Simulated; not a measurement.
# O6FSb2, a composed functional: a self-consistent calculation at fixed positions

Program: an electronic-structure code (development build), plane waves with its own PAW datasets. The cell is a known structure type with other elements put in, at an estimated volume. It was generated, and needn't be a real material.

## Input

Lengths are in Å, energies in eV and positions fractional. Keys for the starting density, mixing and convergence are left out.

```yaml
crystal:
  lattice:
    - [2.510964, 4.349113, 0.0]
    - [-2.510964, 4.349113, 0.0]
    - [0.0, 0.0, 5.096395]
  atoms:
    - { symbol: O, position: [0.37952, 0.62048, 0.29531] }
    - { symbol: O, position: [0.0, 0.37952, 0.29531] }
    - { symbol: O, position: [0.62048, 0.0, 0.29531] }
    - { symbol: O, position: [0.0, 0.62048, 0.70469] }
    - { symbol: O, position: [0.62048, 0.37952, 0.70469] }
    - { symbol: O, position: [0.37952, 0.0, 0.70469] }
    - { symbol: F, position: [0.0, 0.0, 0.0] }
    - { symbol: Sb, position: [0.3333, 0.3334, 0.5] }
    - { symbol: Sb, position: [0.6667, 0.6666, 0.5] }
kpoints:
  mp_grid: { grid: [4, 4, 4], shift: [0.0, 0.0, 0.0] }
magnetization:
  spin_polarized: false
scf:
  occupations: { method: methfessel_paxton, width: 0.0341 }
  lower_state_search: "off"
hamiltonian:
  pseudopotentials: { kind: paw }
  xc: { exchange: r2scan, correlation: pbe }
basis:
  ecutwfc: 500
```

## Result

- Free energy: -17204.3459 eV per cell, -1911.5940 eV per atom (its zero depends on the PAW datasets)
- Energy extrapolated to zero smearing: -17204.3454 eV per cell
- Valence electrons: 73
- k-points at the start of the run: 24
- Spin: not polarised

Electrons near each atom are the smooth valence density's integral over a sphere (radii in Å: O 0.95, F 0.96, Sb 1.40). The spheres may overlap, only waves up to 11 Å⁻¹ are summed, and the values aren't ionic charges.

| Atom | Electrons |
|---|---|
| O 1 | 5.82 |
| O 2 | 5.82 |
| O 3 | 5.81 |
| O 4 | 5.82 |
| O 5 | 5.82 |
| O 6 | 5.81 |
| F 7 | 6.36 |
| Sb 8 | 14.89 |
| Sb 9 | 14.89 |

Long-wave Fourier components of the smooth valence density, as its integral over the cell times exp(-iG·r), in electrons:

| h k l | d, Å | Re | Im |
|---|---|---|---|
| 0 0 1 | 5.096 | -26.3 | 0.00 |
| 0 1 0 | 4.349 | -9.51 | 0.00 |
| 1 0 0 | 4.349 | -9.50 | 0.00 |
| 1 1 0 | 4.349 | -9.50 | 0.00 |
| 0 1 1 | 3.308 | 16.1 | 0.00 |
| 0 1 -1 | 3.308 | 16.1 | 0.00 |
| 1 0 1 | 3.308 | 16.1 | 0.00 |
| 1 0 -1 | 3.308 | 16.1 | 0.00 |
| 1 1 1 | 3.308 | 16.1 | 0.00 |
| 1 1 -1 | 3.308 | 16.1 | 0.00 |
| 0 0 2 | 2.548 | 0.33 | 0.00 |
| 1 -1 0 | 2.511 | 8.83 | 0.00 |
| 1 2 0 | 2.511 | 8.83 | 0.00 |
| 2 1 0 | 2.511 | 8.83 | 0.00 |

This state isn't known to be the ground state.
